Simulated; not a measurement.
# Na4Ca4S4, PBE: a self-consistent calculation at fixed positions

Program: an electronic-structure code (development build), plane waves with its own PAW datasets. The cell is a known structure type with other elements put in, then strained and with its atoms displaced. It was generated, and needn't be a real material.

## Input

Lengths are in Å, energies in eV and positions fractional. Keys for the starting density, mixing and convergence are left out.

```yaml
crystal:
  lattice:
    - [7.970829, -0.131774, 0.219649]
    - [-0.08087, 4.815068, 0.025902]
    - [0.252618, 0.048541, 8.958118]
  atoms:
    - { symbol: Na, position: [0.303161, 0.263878, 0.388944] }
    - { symbol: Na, position: [0.245081, 0.757253, 0.916894] }
    - { symbol: Na, position: [0.6854, 0.244983, 0.126377] }
    - { symbol: Na, position: [0.724275, 0.721679, 0.620815] }
    - { symbol: Ca, position: [0.170358, 0.183874, 0.087269] }
    - { symbol: Ca, position: [0.319184, 0.701755, 0.585084] }
    - { symbol: Ca, position: [0.67972, 0.255059, 0.43509] }
    - { symbol: Ca, position: [0.888486, 0.747365, 0.939602] }
    - { symbol: S, position: [0.006438, 0.256629, 0.676656] }
    - { symbol: S, position: [0.480279, 0.75479, 0.187356] }
    - { symbol: S, position: [0.526604, 0.164276, 0.835577] }
    - { symbol: S, position: [0.010189, 0.744896, 0.308937] }
kpoints:
  mp_grid: { grid: [3, 4, 2], shift: [0.0, 0.5, 0.0] }
magnetization:
  spin_polarized: false
scf:
  occupations: { method: fermi_dirac }
  lower_state_search: "off"
hamiltonian:
  pseudopotentials: { kind: paw }
  xc: pbe
basis:
  ecutwfc: 420
```

## Result

- Free energy: -16824.4543 eV per cell, -1402.0379 eV per atom (its zero depends on the PAW datasets)
- Energy extrapolated to zero smearing: -16824.3182 eV per cell
- Valence electrons: 100
- k-points at the start of the run: 12
- Spin: not polarised

Electrons near each atom are the smooth valence density's integral over a sphere (radii in Å: Na 1.40, Ca 1.40, S 1.32). The spheres may overlap, only waves up to 11 Å⁻¹ are summed, and the values aren't ionic charges.

| Atom | Electrons |
|---|---|
| Na 1 | 8.31 |
| Na 2 | 8.40 |
| Na 3 | 8.30 |
| Na 4 | 8.27 |
| Ca 5 | 8.37 |
| Ca 6 | 8.32 |
| Ca 7 | 8.34 |
| Ca 8 | 8.34 |
| S 9 | 5.08 |
| S 10 | 5.11 |
| S 11 | 5.08 |
| S 12 | 5.08 |

Long-wave Fourier components of the smooth valence density, as its integral over the cell times exp(-iG·r), in electrons:

| h k l | d, Å | Re | Im |
|---|---|---|---|
| 0 0 1 | 8.947 | 1.20 | -2.32 |
| 1 0 0 | 7.958 | -3.59 | -2.78 |
| 1 0 1 | 6.119 | 6.39 | 0.23 |
| 1 0 -1 | 5.788 | 9.22 | -6.17 |
| 0 1 0 | 4.813 | 1.16 | 0.84 |
| 0 0 2 | 4.474 | 11.7 | -3.44 |
| 0 1 1 | 4.260 | -8.59 | 2.13 |
| 0 1 -1 | 4.217 | 23.8 | 4.71 |
| 1 -1 0 | 4.181 | -3.32 | -7.54 |
| 1 1 0 | 4.058 | 3.56 | 4.83 |
| 1 0 2 | 3.996 | 8.95 | -0.81 |
| 2 0 0 | 3.979 | -20.3 | -3.92 |
| 1 -1 1 | 3.816 | -8.85 | -8.18 |
| 1 0 -2 | 3.810 | -7.39 | -4.45 |

This state isn't known to be the ground state.
